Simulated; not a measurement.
# Ge12O24, PBE +U: a self-consistent calculation at fixed positions

Program: an electronic-structure code (development build), plane waves with its own PAW datasets. The cell is a crystal's, with a point defect. It was generated, and needn't be a real material.

## Input

Lengths are in Å, energies in eV and positions fractional. Keys for the starting density, mixing and convergence are left out.

```yaml
crystal:
  lattice:
    - [4.39802745, 4.39802745, 0.0]
    - [-4.39802745, 4.39802745, 0.0]
    - [0.0, 0.0, 8.70809434]
  atoms:
    - { symbol: Ge, position: [0.0, 0.012297469, 0.010457031] }
    - { symbol: Ge, position: [0.0, 0.0, 0.333333333] }
    - { symbol: Ge, position: [0.0, 0.012297469, 0.656209635] }
    - { symbol: Ge, position: [0.5, 0.5, 0.0] }
    - { symbol: Ge, position: [0.5, 0.5, 0.333333333] }
    - { symbol: Ge, position: [0.5, 0.5, 0.666666667] }
    - { symbol: Ge, position: [0.5, 0.0, 0.166666667] }
    - { symbol: Ge, position: [0.5, 0.0, 0.5] }
    - { symbol: Ge, position: [0.5, 0.0, 0.833333333] }
    - { symbol: Ge, position: [0.0, 0.5, 0.166666667] }
    - { symbol: Ge, position: [0.0, 0.5, 0.5] }
    - { symbol: Ge, position: [0.0, 0.480879993, 0.833333333] }
    - { symbol: O, position: [0.304, 0.0, 0.0] }
    - { symbol: O, position: [0.304, 0.0, 0.333333333] }
    - { symbol: O, position: [0.304, 0.0, 0.666666667] }
    - { symbol: O, position: [0.804, 0.5, 0.0] }
    - { symbol: O, position: [0.804, 0.5, 0.333333333] }
    - { symbol: O, position: [0.804, 0.5, 0.666666667] }
    - { symbol: O, position: [0.696, 0.0, 0.0] }
    - { symbol: O, position: [0.696, 0.0, 0.333333333] }
    - { symbol: O, position: [0.696, 0.0, 0.666666667] }
    - { symbol: O, position: [0.196, 0.5, 0.0] }
    - { symbol: O, position: [0.196, 0.5, 0.333333333] }
    - { symbol: O, position: [0.196, 0.5, 0.666666667] }
    - { symbol: O, position: [0.5, 0.696, 0.166666667] }
    - { symbol: O, position: [0.5, 0.696, 0.5] }
    - { symbol: O, position: [0.5, 0.696, 0.833333333] }
    - { symbol: O, position: [0.0, 0.196, 0.166666667] }
    - { symbol: O, position: [0.0, 0.196, 0.5] }
    - { symbol: O, position: [0.0, 0.196, 0.833333333] }
    - { symbol: O, position: [0.5, 0.304, 0.166666667] }
    - { symbol: O, position: [0.5, 0.304, 0.5] }
    - { symbol: O, position: [0.5, 0.304, 0.833333333] }
    - { symbol: O, position: [0.0, 0.804, 0.166666667] }
    - { symbol: O, position: [0.0, 0.804, 0.5] }
    - { symbol: O, position: [0.0, 0.804, 0.833333333], spin: 1.0 }
kpoints:
  mp_grid: { grid: [3, 3, 2], shift: [0.0, 0.0, 0.0] }
magnetization:
  spin_polarized: true
scf:
  occupations: { method: fermi_dirac }
hamiltonian:
  pseudopotentials: { kind: paw }
  xc: pbe
  hubbard:
    projectors: all-electron-ortho-atomic
    sites: [{ species: O, l: p, u_eff: 7.79 }]
basis:
  ecutwfc: 420
total_charge: 1
```

## Result

- Free energy: -65095.3523 eV per cell, -1808.2042 eV per atom (its zero depends on the PAW datasets)
- Energy extrapolated to zero smearing: -65095.3523 eV per cell
- Valence electrons: 311
- k-points at the start of the run: 8
- Spin: collinear

Electrons near each atom are the smooth valence density's integral over a sphere (radii in Å: Ge 1.40, O 0.95). The spheres may overlap, only waves up to 11 Å⁻¹ are summed, and the values aren't ionic charges. The spin moments are the program's own, from other spheres that don't overlap.

| Atom | Electrons | Spin moment, μB |
|---|---|---|
| Ge 1 | 14.39 | 0.00 |
| Ge 2 | 14.31 | 0.00 |
| Ge 3 | 14.39 | 0.00 |
| Ge 4 | 14.30 | 0.00 |
| Ge 5 | 14.28 | 0.00 |
| Ge 6 | 14.30 | 0.00 |
| Ge 7 | 14.29 | 0.00 |
| Ge 8 | 14.29 | 0.00 |
| Ge 9 | 14.30 | 0.00 |
| Ge 10 | 14.29 | 0.00 |
| Ge 11 | 14.29 | 0.00 |
| Ge 12 | 14.39 | 0.00 |
| O 13 | 5.90 | 0.01 |
| O 14 | 5.90 | 0.00 |
| O 15 | 5.90 | 0.01 |
| O 16 | 5.90 | 0.00 |
| O 17 | 5.90 | 0.00 |
| O 18 | 5.90 | 0.00 |
| O 19 | 5.90 | 0.01 |
| O 20 | 5.90 | 0.00 |
| O 21 | 5.90 | 0.01 |
| O 22 | 5.90 | 0.00 |
| O 23 | 5.90 | 0.00 |
| O 24 | 5.90 | 0.00 |
| O 25 | 5.90 | 0.00 |
| O 26 | 5.90 | 0.00 |
| O 27 | 5.90 | 0.00 |
| O 28 | 5.96 | 0.00 |
| O 29 | 5.96 | 0.00 |
| O 30 | 5.95 | 0.00 |
| O 31 | 5.90 | 0.00 |
| O 32 | 5.90 | 0.00 |
| O 33 | 5.91 | 0.00 |
| O 34 | 5.91 | 0.00 |
| O 35 | 5.91 | 0.00 |
| O 36 | 5.55 | 0.83 |

Long-wave Fourier components of the smooth valence density, as its integral over the cell times exp(-iG·r), in electrons:

| h k l | d, Å | Re | Im |
|---|---|---|---|
| 0 0 1 | 8.708 | -0.86 | -1.49 |
| 0 1 0 | 6.220 | -0.12 | -3.51 |
| 1 0 0 | 6.220 | -0.30 | 0.00 |
| 0 1 1 | 5.061 | 1.42 | -2.44 |
| 0 1 -1 | 5.061 | -2.82 | -0.01 |
| 1 0 1 | 5.061 | -0.79 | -1.38 |
| 1 0 -1 | 5.061 | -0.79 | 1.38 |
| 1 1 0 | 4.398 | -0.08 | -3.23 |
| 1 -1 0 | 4.398 | -0.08 | 3.23 |
| 0 0 2 | 4.354 | 1.35 | -2.34 |
| 1 1 1 | 3.926 | 1.31 | -2.23 |
| 1 1 -1 | 3.926 | -2.59 | -0.02 |
| 1 -1 1 | 3.926 | -2.59 | 0.02 |
| 1 -1 -1 | 3.926 | 1.31 | 2.23 |

This state isn't known to be the ground state.
